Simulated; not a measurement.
# O4Ga2Ag2, PBE0: a self-consistent calculation at fixed positions

Program: an electronic-structure code (development build), plane waves with its own PAW datasets. The cell is a known structure type with other elements put in, then strained and with its atoms displaced. It was generated, and needn't be a real material.

## Input

Lengths are in Å, energies in eV and positions fractional. Keys for the starting density, mixing and convergence are left out.

```yaml
crystal:
  lattice:
    - [2.943614, -0.036578, 0.090499]
    - [-1.503485, 2.786216, -0.053107]
    - [0.371298, -0.037226, 12.581039]
  atoms:
    - { symbol: O, position: [0.272928, 0.603618, 0.093414] }
    - { symbol: O, position: [0.639979, 0.312475, 0.597754] }
    - { symbol: O, position: [0.324791, 0.606819, 0.414001] }
    - { symbol: O, position: [0.67379, 0.346993, 0.942221] }
    - { symbol: Ga, position: [0.010681, 0.049903, 0.004906] }
    - { symbol: Ga, position: [0.944923, 0.947509, 0.493573] }
    - { symbol: Ag, position: [0.330879, 0.653613, 0.23153] }
    - { symbol: Ag, position: [0.538274, 0.251303, 0.758097] }
kpoints:
  mp_grid: { grid: [4, 4, 1], shift: [0, 0, 0] }
magnetization:
  spin_polarized: false
scf:
  occupations: { method: fermi_dirac }
hamiltonian:
  pseudopotentials: { kind: paw }
  xc: pbe0
basis:
  ecutwfc: 420
```

## Result

The hybrid ran on the mesh above. Its free energy and density were then corrected to a 7×6×2 mesh, by adding the change that a PBE run showed between the two meshes.

- Free energy: -25019.9186 eV per cell, -3127.4898 eV per atom (its zero depends on the PAW datasets)
- Valence electrons: 88
- k-points at the start of the run: 10
- Spin: not polarised

Electrons near each atom are the smooth valence density's integral over a sphere (radii in Å: O 0.95, Ga 1.40, Ag 1.40). The spheres may overlap, only waves up to 11 Å⁻¹ are summed, and the values aren't ionic charges.

| Atom | Electrons |
|---|---|
| O 1 | 5.90 |
| O 2 | 5.64 |
| O 3 | 5.70 |
| O 4 | 5.79 |
| Ga 5 | 12.98 |
| Ga 6 | 12.22 |
| Ag 7 | 18.62 |
| Ag 8 | 18.06 |

Long-wave Fourier components of the smooth valence density, as the integral over the cell of the density times exp(-iG·r), in electrons:

| h k l | d, Å | Re | Im |
|---|---|---|---|
| 0 0 1 | 12.564 | 3.62 | -1.63 |
| 0 0 2 | 6.282 | 0.51 | -3.88 |
| 0 0 3 | 4.188 | -4.32 | -3.56 |
| 0 0 4 | 3.141 | 33.9 | 5.73 |
| 0 1 0 | 2.767 | -1.41 | -4.21 |
| 0 1 -1 | 2.705 | -29.0 | -12.7 |
| 0 1 1 | 2.700 | 25.7 | 2.60 |
| 1 -1 0 | 2.622 | 2.22 | 1.64 |
| 1 -1 1 | 2.595 | 26.1 | 3.06 |
| 1 0 0 | 2.571 | -7.00 | -5.70 |
| 1 0 1 | 2.544 | -18.4 | -10.5 |
| 1 -1 -1 | 2.538 | -29.8 | 0.12 |
| 0 1 -2 | 2.537 | 15.1 | -0.96 |
| 0 1 2 | 2.528 | 18.4 | 2.37 |

This state isn't known to be the ground state.
